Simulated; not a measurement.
# Mo6As2Se6, a composed functional: a self-consistent calculation at fixed positions

Program: an electronic-structure code (development build), plane waves with its own PAW datasets. The cell is a slab in vacuum. It was generated, and needn't be a real material.

## Input

Lengths are in Å, energies in eV and positions fractional. Keys for the starting density, mixing and convergence are left out.

```yaml
crystal:
  lattice:
    - [5.636334, 0.0, 0.0]
    - [1.537467, 5.426706, 0.0]
    - [0.0, 0.0, 21.924253]
  atoms:
    - { symbol: Mo, position: [0.338931, 0.693104, 0.178742] }
    - { symbol: Mo, position: [0.689602, 0.299844, 0.418716] }
    - { symbol: Mo, position: [0.074176, 0.545592, 0.043614] }
    - { symbol: Mo, position: [0.439193, 0.147378, 0.270967] }
    - { symbol: Mo, position: [0.483585, 0.909518, 0.041366] }
    - { symbol: Mo, position: [0.824067, 0.584438, 0.281828] }
    - { symbol: As, position: [0.769364, 0.200283, 0.148092] }
    - { symbol: As, position: [0.177274, 0.808153, 0.369032] }
    - { symbol: Se, position: [0.662392, 0.335248, 0.064373] }
    - { symbol: Se, position: [0.058177, 0.964236, 0.29081] }
    - { symbol: Se, position: [0.810636, 0.835903, 0.143622] }
    - { symbol: Se, position: [0.189558, 0.464773, 0.370449] }
    - { symbol: Se, position: [0.188781, 0.194374, 0.143318] }
    - { symbol: Se, position: [0.54964, 0.80701, 0.375752] }
kpoints:
  mp_grid: { grid: [4, 4, 1], shift: [0.0, 0.0, 0.0] }
magnetization:
  spin_polarized: false
scf:
  occupations: { method: fermi_dirac }
  lower_state_search: "off"
hamiltonian:
  pseudopotentials: { kind: paw }
  xc: { exchange: r2scan, correlation: pbe }
basis:
  ecutwfc: 500
```

## Result

- Free energy: -72364.9447 eV per cell, -5168.9246 eV per atom (its zero depends on the PAW datasets)
- Energy extrapolated to zero smearing: -72364.6084 eV per cell
- Valence electrons: 210
- k-points at the start of the run: 10
- Spin: not polarised

Electrons near each atom are the smooth valence density's integral over a sphere (radii in Å: Mo 1.40, As 1.40, Se 1.40). The spheres may overlap, only waves up to 11 Å⁻¹ are summed, and the values aren't ionic charges.

| Atom | Electrons |
|---|---|
| Mo 1 | 12.10 |
| Mo 2 | 12.15 |
| Mo 3 | 12.10 |
| Mo 4 | 12.15 |
| Mo 5 | 12.10 |
| Mo 6 | 12.19 |
| As 7 | 15.12 |
| As 8 | 15.75 |
| Se 9 | 15.43 |
| Se 10 | 15.62 |
| Se 11 | 15.48 |
| Se 12 | 15.71 |
| Se 13 | 15.07 |
| Se 14 | 15.37 |

Long-wave Fourier components of the smooth valence density, as its integral over the cell times exp(-iG·r), in electrons:

| h k l | d, Å | Re | Im |
|---|---|---|---|
| 0 0 1 | 21.924 | 22.9 | -146 |
| 0 0 2 | 10.962 | -19.5 | -6.11 |
| 0 0 3 | 7.308 | 24.9 | -55.1 |
| 0 0 4 | 5.481 | -49.0 | -22.4 |
| 0 1 0 | 5.427 | 6.55 | 5.80 |
| 1 0 0 | 5.423 | -1.56 | -0.04 |
| 0 1 1 | 5.268 | 10.5 | -23.4 |
| 0 1 -1 | 5.268 | -3.05 | -1.17 |
| 1 0 1 | 5.264 | -4.42 | 8.26 |
| 1 0 -1 | 5.264 | 3.97 | 17.3 |
| 0 1 2 | 4.863 | -39.9 | -16.8 |
| 0 1 -2 | 4.863 | 4.93 | 0.22 |
| 1 0 2 | 4.861 | 6.92 | 9.26 |
| 1 0 -2 | 4.861 | -34.2 | 12.7 |

This state isn't known to be the ground state.
